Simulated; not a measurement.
# Tm3Rh6Ge6, PBE: a self-consistent calculation at fixed positions

Program: an electronic-structure code (development build), plane waves with its own PAW datasets. The cell is a slab in vacuum. It was generated, and needn't be a real material.

## Input

Lengths are in Å, energies in eV and positions fractional. Keys for the starting density, mixing and convergence are left out.

```yaml
crystal:
  lattice:
    - [4.178909, 0.0, 0.0]
    - [-2.12692, -5.593641, 0.0]
    - [0.0, 0.0, 22.209197]
  atoms:
    - { symbol: Tm, position: [0.020087, 0.271236, 0.154276] }
    - { symbol: Tm, position: [0.130165, 0.475203, 0.303995] }
    - { symbol: Tm, position: [0.150012, 0.731496, 0.494874] }
    - { symbol: Rh, position: [0.225907, 0.522027, 0.024675] }
    - { symbol: Rh, position: [0.324794, 0.795962, 0.182549] }
    - { symbol: Rh, position: [0.366874, 0.013732, 0.36551] }
    - { symbol: Rh, position: [0.758206, 0.650695, 0.110008] }
    - { symbol: Rh, position: [0.789652, 0.959609, 0.282838] }
    - { symbol: Rh, position: [0.87661, 0.165914, 0.448345] }
    - { symbol: Ge, position: [0.692332, 0.269308, 0.032164] }
    - { symbol: Ge, position: [0.716367, 0.586837, 0.217457] }
    - { symbol: Ge, position: [0.819324, 0.866362, 0.38557] }
    - { symbol: Ge, position: [0.453243, 0.893377, 0.097691] }
    - { symbol: Ge, position: [0.472747, 0.140132, 0.256805] }
    - { symbol: Ge, position: [0.51696, 0.407596, 0.443113] }
kpoints:
  mp_grid: { grid: [5, 3, 1], shift: [0.5, 0.0, 0.0] }
magnetization:
  spin_polarized: false
scf:
  occupations: { method: fermi_dirac }
  lower_state_search: "off"
hamiltonian:
  pseudopotentials: { kind: paw }
  xc: pbe
basis:
  ecutwfc: 420
```

## Result

- Free energy: -102923.5009 eV per cell, -6861.5667 eV per atom (its zero depends on the PAW datasets)
- Energy extrapolated to zero smearing: -102922.8426 eV per cell
- Valence electrons: 255
- k-points at the start of the run: 8
- Spin: not polarised

Electrons near each atom are the smooth valence density's integral over a sphere (radii in Å: Tm 1.40, Rh 1.40, Ge 1.40). The spheres may overlap, only waves up to 11 Å⁻¹ are summed, and the values aren't ionic charges.

| Atom | Electrons |
|---|---|
| Tm 1 | 20.90 |
| Tm 2 | 20.87 |
| Tm 3 | 20.81 |
| Rh 4 | 16.19 |
| Rh 5 | 16.87 |
| Rh 6 | 16.57 |
| Rh 7 | 16.44 |
| Rh 8 | 16.76 |
| Rh 9 | 16.41 |
| Ge 10 | 13.06 |
| Ge 11 | 13.37 |
| Ge 12 | 13.82 |
| Ge 13 | 14.03 |
| Ge 14 | 13.73 |
| Ge 15 | 12.97 |

Long-wave Fourier components of the smooth valence density, as its integral over the cell times exp(-iG·r), in electrons:

| h k l | d, Å | Re | Im |
|---|---|---|---|
| 0 0 1 | 22.209 | -7.74 | -156 |
| 0 0 2 | 11.105 | 3.95 | -5.83 |
| 0 0 3 | 7.403 | -16.8 | -39.8 |
| 0 1 0 | 5.594 | -4.04 | 9.24 |
| 0 0 4 | 5.552 | 14.9 | 2.79 |
| 0 1 1 | 5.424 | -20.9 | -12.3 |
| 0 1 -1 | 5.424 | -27.2 | 1.58 |
| 0 1 2 | 4.996 | -2.50 | 23.3 |
| 0 1 -2 | 4.996 | -28.5 | -19.7 |
| 0 1 3 | 4.463 | 2.53 | -23.6 |
| 0 1 -3 | 4.463 | 5.22 | -15.5 |
| 0 0 5 | 4.442 | -16.2 | -23.2 |
| 0 1 4 | 3.941 | -18.9 | -1.79 |
| 0 1 -4 | 3.941 | -32.6 | -8.97 |

This state isn't known to be the ground state.
